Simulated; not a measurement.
# Lu2I2O2, PBE: a self-consistent calculation at fixed positions

Program: an electronic-structure code (development build), plane waves with its own PAW datasets. The cell matches entry 2216822 of the Crystallography Open Database, at 0.973 times its volume per atom.

## Input

Lengths are in Å, energies in eV and positions fractional. Keys for the starting density, mixing and convergence are left out.

```yaml
crystal:
  lattice:
    - [3.822778, 0.0, 0.0]
    - [0.0, 3.822778, 0.0]
    - [0.0, 0.0, 9.103929]
  atoms:
    - { symbol: Lu, position: [0.75, 0.75, 0.38386] }
    - { symbol: Lu, position: [0.25, 0.25, 0.61614] }
    - { symbol: I, position: [0.25, 0.25, 0.17918] }
    - { symbol: I, position: [0.75, 0.75, 0.82082] }
    - { symbol: O, position: [0.75, 0.25, 0.5] }
    - { symbol: O, position: [0.25, 0.75, 0.5] }
kpoints:
  mp_grid: { grid: [5, 5, 2], shift: [0.0, 0.0, 0.0] }
magnetization:
  spin_polarized: false
scf:
  occupations: { method: fermi_dirac }
  lower_state_search: "off"
hamiltonian:
  pseudopotentials: { kind: paw }
  xc: pbe
basis:
  ecutwfc: 420
```

## Result

- Free energy: -45636.1623 eV per cell, -7606.0271 eV per atom (its zero depends on the PAW datasets)
- Energy extrapolated to zero smearing: -45636.1623 eV per cell
- Valence electrons: 96
- k-points at the start of the run: 12
- Spin: not polarised

Electrons near each atom are the smooth valence density's integral over a sphere (radii in Å: Lu 1.40, I 1.40, O 0.95). The spheres may overlap, only waves up to 11 Å⁻¹ are summed, and the values aren't ionic charges.

| Atom | Electrons |
|---|---|
| Lu 1 | 23.08 |
| Lu 2 | 23.08 |
| I 3 | 15.16 |
| I 4 | 15.16 |
| O 5 | 5.81 |
| O 6 | 5.81 |

Long-wave Fourier components of the smooth valence density, as its integral over the cell times exp(-iG·r), in electrons:

| h k l | d, Å | Re | Im |
|---|---|---|---|
| 0 0 1 | 9.104 | -33.3 | 0.00 |
| 0 0 2 | 4.552 | -1.28 | 0.00 |
| 0 1 1 | 3.525 | 4.05 | 0.00 |
| 0 1 -1 | 3.525 | -4.05 | 0.00 |
| 1 0 1 | 3.525 | 4.05 | 0.00 |
| 1 0 -1 | 3.525 | -4.05 | 0.00 |
| 0 0 3 | 3.035 | -8.90 | 0.00 |
| 0 1 2 | 2.927 | -49.1 | 0.00 |
| 0 1 -2 | 2.927 | 49.1 | 0.00 |
| 1 0 2 | 2.927 | -49.1 | 0.00 |
| 1 0 -2 | 2.927 | 49.1 | 0.00 |
| 1 1 0 | 2.703 | -42.1 | 0.00 |
| 1 -1 0 | 2.703 | 42.1 | 0.00 |
| 1 1 1 | 2.591 | 7.60 | 0.00 |

This state isn't known to be the ground state.
